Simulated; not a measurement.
# O6Br2Fe2La4, a composed functional: a self-consistent calculation at fixed positions

Program: an electronic-structure code (development build), plane waves with its own PAW datasets. The cell is a known structure type with other elements put in, then strained and with its atoms displaced. It was generated, and needn't be a real material.

## Input

Lengths are in Å, energies in eV and positions fractional. Keys for the starting density, mixing and convergence are left out.

```yaml
crystal:
  lattice:
    - [4.035592, -0.008576, 0.057613]
    - [-0.008576, 4.003779, 0.023653]
    - [0.222079, 0.091176, 15.343111]
  atoms:
    - { symbol: O, position: [0.78285, 0.289907, 0.201462] }
    - { symbol: O, position: [0.254787, 0.773122, 0.221848] }
    - { symbol: O, position: [0.249546, 0.761604, 0.775099] }
    - { symbol: O, position: [0.737865, 0.221378, 0.786174] }
    - { symbol: Br, position: [0.748815, 0.673023, 0.433215] }
    - { symbol: Br, position: [0.225375, 0.301131, 0.56773] }
    - { symbol: Fe, position: [0.816166, 0.76472, 0.197259] }
    - { symbol: Fe, position: [0.236398, 0.294438, 0.803328] }
    - { symbol: La, position: [0.20516, 0.241345, 0.334805] }
    - { symbol: La, position: [0.752547, 0.756798, 0.684651] }
    - { symbol: O, position: [0.768394, 0.707923, 0.072552] }
    - { symbol: O, position: [0.192542, 0.285721, 0.933014] }
    - { symbol: La, position: [0.270171, 0.231682, 0.100748] }
    - { symbol: La, position: [0.768043, 0.786368, 0.912203] }
kpoints:
  mp_grid: { grid: [5, 5, 2], shift: [0.0, 0.5, 0.5] }
magnetization:
  spin_polarized: false
scf:
  occupations: { method: fermi_dirac }
  lower_state_search: "off"
hamiltonian:
  pseudopotentials: { kind: paw }
  xc: { exchange: r2scan, correlation: pbe }
basis:
  ecutwfc: 500
```

## Result

- Free energy: -43039.7728 eV per cell, -3074.2695 eV per atom (its zero depends on the PAW datasets)
- Energy extrapolated to zero smearing: -43039.6598 eV per cell
- Valence electrons: 126
- k-points at the start of the run: 25
- Spin: not polarised

Electrons near each atom are the smooth valence density's integral over a sphere (radii in Å: O 0.95, Br 1.40, Fe 1.40, La 1.40). The spheres may overlap, only waves up to 11 Å⁻¹ are summed, and the values aren't ionic charges.

| Atom | Electrons |
|---|---|
| O 1 | 5.73 |
| O 2 | 5.73 |
| O 3 | 5.74 |
| O 4 | 5.72 |
| Br 5 | 6.19 |
| Br 6 | 6.15 |
| Fe 7 | 16.44 |
| Fe 8 | 16.09 |
| La 9 | 8.15 |
| La 10 | 8.18 |
| O 11 | 5.66 |
| O 12 | 5.64 |
| La 13 | 8.14 |
| La 14 | 8.12 |

Long-wave Fourier components of the smooth valence density, as its integral over the cell times exp(-iG·r), in electrons:

| h k l | d, Å | Re | Im |
|---|---|---|---|
| 0 0 1 | 15.338 | 21.7 | -0.17 |
| 0 0 2 | 7.669 | -32.8 | -0.48 |
| 0 0 3 | 5.112 | -25.9 | -3.36 |
| 1 0 0 | 4.034 | 11.8 | -0.60 |
| 0 1 0 | 4.003 | -4.95 | 0.12 |
| 1 0 1 | 3.929 | 17.6 | -3.39 |
| 0 1 1 | 3.885 | 16.3 | -2.10 |
| 1 0 -1 | 3.874 | -11.5 | 6.34 |
| 0 1 -1 | 3.862 | -13.7 | 2.17 |
| 0 0 4 | 3.834 | 4.88 | 3.28 |
| 1 0 2 | 3.614 | 11.6 | 0.96 |
| 0 1 2 | 3.567 | 13.5 | -3.63 |
| 0 1 -2 | 3.532 | -17.8 | -0.53 |
| 1 0 -2 | 3.529 | -19.4 | 1.75 |

This state isn't known to be the ground state.
